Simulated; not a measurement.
# VK3O8C, a composed functional +U: a self-consistent calculation at fixed positions

Program: an electronic-structure code (development build), plane waves with its own PAW datasets. The cell is strained, with displaced atoms. It was generated, and needn't be a real material.

## Input

Lengths are in Å, energies in eV and positions fractional. Keys for the starting density, mixing and convergence are left out.

```yaml
crystal:
  lattice:
    - [4.43999929, 4.62265798, -0.04070549]
    - [4.47223303, -4.653862, 0.00280903]
    - [3.03164342, 0.01146825, -4.64149448]
  atoms:
    - { symbol: V, position: [0.42304911, 0.42213014, 0.78308861] }
    - { symbol: K, position: [0.99639813, 0.96946007, 0.7362473] }
    - { symbol: K, position: [0.77563386, 0.31280756, 0.16574141] }
    - { symbol: K, position: [0.31913347, 0.7748965, 0.1746621] }
    - { symbol: O, position: [0.31146451, 0.32650593, 0.14017749] }
    - { symbol: O, position: [0.65403337, 0.66792691, 0.72323901] }
    - { symbol: O, position: [0.64573163, 0.65543311, 0.37145405] }
    - { symbol: O, position: [0.9435938, 0.90609779, 0.28774226] }
    - { symbol: O, position: [0.43197236, 0.15954032, 0.72709868] }
    - { symbol: O, position: [0.16668039, 0.42017077, 0.7291815] }
    - { symbol: O, position: [0.6284013, 0.22374806, 0.74725849] }
    - { symbol: O, position: [0.22043288, 0.65330492, 0.72276567] }
    - { symbol: C, position: [0.75046577, 0.77246562, 0.45709525] }
kpoints:
  mp_grid: { grid: [3, 3, 4], shift: [0.0, 0.0, 0.0] }
magnetization:
  spin_polarized: false
scf:
  occupations: { method: fermi_dirac, width: 0.066 }
hamiltonian:
  pseudopotentials: { kind: paw }
  xc: { exchange: rpbe, correlation: lda }
  hubbard:
    projectors: all-electron-ortho-atomic
    sites: [{ species: V, l: d, u_eff: 4.81 }]
basis:
  ecutwfc: 420
```

## Result

- Free energy: -12498.0954 eV per cell, -961.3920 eV per atom (its zero depends on the PAW datasets)
- Energy extrapolated to zero smearing: -12498.0954 eV per cell
- Valence electrons: 92
- k-points at the start of the run: 19
- Spin: not polarised

Electrons near each atom are the smooth valence density's integral over a sphere (radii in Å: V 1.40, K 1.40, O 0.95, C 1.06). The spheres may overlap, only waves up to 11 Å⁻¹ are summed, and the values aren't ionic charges.

| Atom | Electrons |
|---|---|
| V 1 | 14.53 |
| K 2 | 7.85 |
| K 3 | 7.86 |
| K 4 | 7.90 |
| O 5 | 5.72 |
| O 6 | 6.13 |
| O 7 | 6.02 |
| O 8 | 6.03 |
| O 9 | 5.90 |
| O 10 | 5.73 |
| O 11 | 5.89 |
| O 12 | 5.66 |
| C 13 | 6.27 |

Eigenvalues of the Hubbard occupation matrices (for one spin):

- V 1 3d: 0.25 0.28 0.33 0.37 0.38

Long-wave Fourier components of the smooth valence density, as its integral over the cell times exp(-iG·r), in electrons:

| h k l | d, Å | Re | Im |
|---|---|---|---|
| 0 1 0 | 5.836 | -11.8 | -0.71 |
| 1 0 0 | 5.773 | -12.9 | -4.06 |
| 1 0 1 | 4.752 | 7.62 | -18.3 |
| 0 1 1 | 4.739 | 7.43 | -19.2 |
| 1 -1 0 | 4.638 | 18.1 | -1.22 |
| 0 0 1 | 4.628 | 0.44 | 17.1 |
| 1 1 1 | 4.264 | -12.8 | 1.68 |
| 1 1 0 | 3.720 | 12.7 | 14.1 |
| 1 -1 1 | 3.292 | -6.05 | 6.64 |
| 1 -1 -1 | 3.261 | -8.08 | -6.79 |
| 0 2 1 | 3.145 | 8.03 | 20.7 |
| 2 0 1 | 3.133 | 8.34 | 22.0 |
| 0 1 -1 | 3.049 | -10.9 | -2.20 |
| 1 0 -1 | 3.028 | -10.3 | 1.18 |

This state isn't known to be the ground state.
